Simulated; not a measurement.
# Yb6K2, PBE +U: a self-consistent calculation at fixed positions

Program: an electronic-structure code (development build), plane waves with its own PAW datasets. The cell is a known structure type with other elements put in, at an estimated volume. It was generated, and needn't be a real material.

## Input

Lengths are in Å, energies in eV and positions fractional. Keys for the starting density, mixing and convergence are left out.

```yaml
crystal:
  lattice:
    - [4.74038616, 4.74038616, 0.0]
    - [7.11057924, 2.37019308, -4.87173656]
    - [2.37019308, 7.11057924, -4.87173656]
  atoms:
    - { symbol: Yb, position: [0.25, 0.0, 0.5] }
    - { symbol: Yb, position: [0.75, 0.5, 0.0] }
    - { symbol: Yb, position: [0.25, 0.5, 0.0] }
    - { symbol: Yb, position: [0.75, 0.0, 0.5] }
    - { symbol: K, position: [0.0, 0.0, 0.0] }
    - { symbol: K, position: [0.5, 0.5, 0.5] }
    - { symbol: Yb, position: [0.0, 0.5, 0.5] }
    - { symbol: Yb, position: [0.5, 0.0, 0.0] }
kpoints:
  mp_grid: { grid: [5, 3, 3], shift: [0.0, 0.0, 0.0] }
magnetization:
  spin_polarized: true
scf:
  occupations: { method: methfessel_paxton, width: 0.0657 }
hamiltonian:
  pseudopotentials: { kind: paw }
  xc: pbe
  hubbard:
    projectors: all-electron-ortho-atomic
    sites: [{ species: Yb, l: f, u: 4.07, j: 0.45 }]
basis:
  ecutwfc: 420
```

## Result

- Free energy: -85838.2989 eV per cell, -10729.7874 eV per atom (its zero depends on the PAW datasets)
- Energy extrapolated to zero smearing: -85838.2990 eV per cell
- Valence electrons: 162
- k-points at the start of the run: 23 (the crystal's symmetry wasn't imposed)
- Spin: collinear, with every site's spin moment under 0.01 μB

Electrons near each atom are the smooth valence density's integral over a sphere (radii in Å: Yb 1.40, K 1.40). The spheres may overlap, only waves up to 11 Å⁻¹ are summed, and the values aren't ionic charges.

| Atom | Electrons |
|---|---|
| Yb 1 | 22.22 |
| Yb 2 | 22.22 |
| Yb 3 | 22.22 |
| Yb 4 | 22.22 |
| K 5 | 8.05 |
| K 6 | 8.05 |
| Yb 7 | 22.22 |
| Yb 8 | 22.22 |

Long-wave Fourier components of the smooth valence density, as its integral over the cell times exp(-iG·r), in electrons:

| h k l | d, Å | Re | Im |
|---|---|---|---|
| 0 1 1 | 4.872 | -26.9 | 0.00 |
| 1 0 1 | 4.263 | -26.0 | 0.00 |
| 1 1 0 | 4.263 | -26.0 | 0.00 |
| 1 1 2 | 4.263 | -26.0 | 0.00 |
| 1 2 1 | 4.263 | -26.0 | 0.00 |
| 0 1 -1 | 3.352 | -23.9 | 0.00 |
| 2 2 2 | 3.352 | -23.9 | 0.00 |
| 0 0 2 | 2.761 | 103 | 0.00 |
| 0 2 0 | 2.761 | 103 | 0.00 |
| 2 1 1 | 2.761 | 103 | 0.00 |
| 2 3 3 | 2.761 | 103 | 0.00 |
| 1 0 -1 | 2.679 | -21.7 | 0.00 |
| 1 2 3 | 2.679 | -21.7 | 0.00 |
| 1 3 2 | 2.679 | -21.7 | 0.00 |

This state isn't known to be the ground state.
